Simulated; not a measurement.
# Al, a composed functional: a self-consistent calculation at fixed positions

Program: an electronic-structure code (development build), plane waves with its own PAW datasets. The system is an isolated atom, molecule or cluster in a periodic box.

## Input

Lengths are in Å, energies in eV and positions fractional. Keys for the starting density, mixing and convergence are left out.

```yaml
crystal:
  lattice:
    - [10.804498, 0.0, 0.0]
    - [0.0, 9.05582, 0.0]
    - [0.0, 0.0, 11.44547]
  atoms:
    - { symbol: Al, position: [0.855591, 0.386713, 0.105202] }
kpoints:
  mp_grid: { grid: [1, 1, 1], shift: [0.0, 0.0, 0.0] }
magnetization:
  spin_polarized: false
scf:
  occupations: { method: fermi_dirac }
  lower_state_search: "off"
hamiltonian:
  pseudopotentials: { kind: paw }
  xc: { exchange: r2scan, correlation: pbe }
basis:
  ecutwfc: 500
```

## Result

- Free energy: -536.3165 eV per cell, -536.3165 eV per atom (its zero depends on the PAW datasets)
- Energy extrapolated to zero smearing: -536.1861 eV per cell
- Valence electrons: 3
- k-points at the start of the run: 1
- Spin: not polarised

Electrons near each atom are the smooth valence density's integral over a sphere (radii in Å: Al 1.40). The spheres may overlap, only waves up to 11 Å⁻¹ are summed, and the values aren't ionic charges.

| Atom | Electrons |
|---|---|
| Al 1 | 1.50 |

Long-wave Fourier components of the smooth valence density, as its integral over the cell times exp(-iG·r), in electrons:

| h k l | d, Å | Re | Im |
|---|---|---|---|
| 0 0 1 | 11.445 | 2.05 | -1.60 |
| 1 0 0 | 10.805 | 1.58 | 2.02 |
| 0 1 0 | 9.056 | -1.88 | -1.62 |
| 1 0 1 | 7.857 | 2.16 | 0.54 |
| 1 0 -1 | 7.857 | 0.01 | 2.23 |
| 0 1 1 | 7.102 | -2.16 | -0.11 |
| 0 1 -1 | 7.102 | -0.42 | -2.12 |
| 1 1 0 | 6.940 | 0.10 | -2.13 |
| 1 -1 0 | 6.940 | -2.09 | -0.41 |
| 1 1 1 | 5.934 | -1.07 | -1.52 |
| 1 1 -1 | 5.934 | 1.21 | -1.41 |
| 1 -1 1 | 5.934 | -1.66 | 0.83 |
| 1 -1 -1 | 5.934 | -1.22 | -1.40 |
| 0 0 2 | 5.723 | 0.42 | -1.66 |

This state isn't known to be the ground state.
